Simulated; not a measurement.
# CaI2Ga2, a composed functional: a self-consistent calculation at fixed positions

Program: an electronic-structure code (development build), plane waves with its own PAW datasets. The cell is a known structure type with other elements put in, at an estimated volume. It was generated, and needn't be a real material.

## Input

Lengths are in Å, energies in eV and positions fractional. Keys for the starting density, mixing and convergence are left out.

```yaml
crystal:
  lattice:
    - [5.163466, 0.0, 0.0]
    - [-2.581733, 4.471695, 0.0]
    - [0.0, 0.0, 8.398943]
  atoms:
    - { symbol: Ca, position: [0.0, 0.0, 0.0] }
    - { symbol: I, position: [0.3333, 0.6667, 0.6315] }
    - { symbol: I, position: [0.6667, 0.3333, 0.3685] }
    - { symbol: Ga, position: [0.3333, 0.6667, 0.246] }
    - { symbol: Ga, position: [0.6667, 0.3333, 0.754] }
kpoints:
  mp_grid: { grid: [4, 4, 2], shift: [0.0, 0.0, 0.5] }
magnetization:
  spin_polarized: false
scf:
  occupations: { method: fermi_dirac }
  lower_state_search: "off"
hamiltonian:
  pseudopotentials: { kind: paw }
  xc: { exchange: { rpw86: 0.43, pbe: 0.57 }, correlation: lyp }
basis:
  ecutwfc: 420
```

## Result

- Free energy: -24482.5814 eV per cell, -4896.5163 eV per atom (its zero depends on the PAW datasets)
- Energy extrapolated to zero smearing: -24482.5528 eV per cell
- Valence electrons: 70
- k-points at the start of the run: 10
- Spin: not polarised

Electrons near each atom are the smooth valence density's integral over a sphere (radii in Å: Ca 1.40, I 1.40, Ga 1.40). The spheres may overlap, only waves up to 11 Å⁻¹ are summed, and the values aren't ionic charges.

| Atom | Electrons |
|---|---|
| Ca 1 | 8.23 |
| I 2 | 15.11 |
| I 3 | 15.11 |
| Ga 4 | 11.62 |
| Ga 5 | 11.62 |

Long-wave Fourier components of the smooth valence density, as its integral over the cell times exp(-iG·r), in electrons:

| h k l | d, Å | Re | Im |
|---|---|---|---|
| 0 0 1 | 8.399 | -11.8 | 0.00 |
| 0 1 0 | 4.472 | -16.8 | 0.00 |
| 1 0 0 | 4.472 | -16.8 | 0.00 |
| 1 -1 0 | 4.472 | -16.8 | 0.00 |
| 0 0 2 | 4.199 | -16.1 | 0.00 |
| 0 1 1 | 3.947 | 16.7 | 0.00 |
| 0 1 -1 | 3.947 | 12.7 | 0.00 |
| 1 0 1 | 3.947 | 12.7 | 0.00 |
| 1 0 -1 | 3.947 | 16.7 | 0.00 |
| 1 -1 1 | 3.947 | 16.7 | 0.00 |
| 1 -1 -1 | 3.947 | 12.7 | 0.00 |
| 0 1 2 | 3.061 | 34.3 | 0.00 |
| 0 1 -2 | 3.061 | -3.00 | 0.00 |
| 1 0 2 | 3.061 | -3.00 | 0.00 |

This state isn't known to be the ground state.
